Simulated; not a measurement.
# SiF, r2SCAN: a self-consistent calculation at fixed positions

Program: an electronic-structure code (development build), plane waves with its own PAW datasets. The system is an isolated atom, molecule or cluster in a periodic box.

## Input

Lengths are in Å, energies in eV and positions fractional. Keys for the starting density, mixing and convergence are left out.

```yaml
crystal:
  lattice:
    - [10.593563, 0.0, 0.0]
    - [0.0, 9.024567, 0.0]
    - [0.0, 0.0, 9.762923]
  atoms:
    - { symbol: Si, position: [0.404638617, 0.491186003, 0.54112446], spin: 3.0 }
    - { symbol: F, position: [0.595361383, 0.508813997, 0.45887554] }
kpoints:
  mp_grid: { grid: [1, 1, 1], shift: [0.0, 0.0, 0.0] }
magnetization:
  spin_polarized: true
scf:
  occupations: { method: fermi_dirac }
hamiltonian:
  pseudopotentials: { kind: paw }
  xc: r2scan
basis:
  ecutwfc: 500
```

## Result

- Free energy: -1444.6357 eV per cell, -722.3179 eV per atom (its zero depends on the PAW datasets)
- Energy extrapolated to zero smearing: -1444.6257 eV per cell
- Valence electrons: 11
- k-points at the start of the run: 1
- Spin: collinear
- Total spin moment of the cell: about 1.0 μB

Electrons near each atom are the smooth valence density's integral over a sphere (radii in Å: Si 1.40, F 0.96). The spheres may overlap, only waves up to 11 Å⁻¹ are summed, and the values aren't ionic charges. The spin moments are the program's own, from other spheres that don't overlap.

| Atom | Electrons | Spin moment, μB |
|---|---|---|
| Si 1 | 2.48 | 0.26 |
| F 2 | 6.58 | 0.02 |

Long-wave Fourier components of the smooth valence density, as its integral over the cell times exp(-iG·r), in electrons:

| h k l | d, Å | Re | Im |
|---|---|---|---|
| 1 0 0 | 10.594 | -8.60 | 2.23 |
| 0 0 1 | 9.763 | -10.0 | -1.01 |
| 0 1 0 | 9.025 | -10.2 | 0.22 |
| 1 0 1 | 7.179 | 9.30 | -1.37 |
| 1 0 -1 | 7.179 | 6.40 | -3.12 |
| 1 1 0 | 6.870 | 7.66 | -2.57 |
| 1 -1 0 | 6.870 | 8.34 | -2.13 |
| 0 1 1 | 6.627 | 9.32 | 0.87 |
| 0 1 -1 | 6.627 | 9.28 | -1.25 |
| 1 1 1 | 5.618 | -8.36 | 1.71 |
| 1 1 -1 | 5.618 | -5.62 | 3.34 |
| 1 -1 1 | 5.618 | -8.98 | 1.15 |
| 1 -1 -1 | 5.618 | -6.31 | 3.15 |
| 2 0 0 | 5.297 | 3.20 | -4.03 |

This state isn't known to be the ground state.
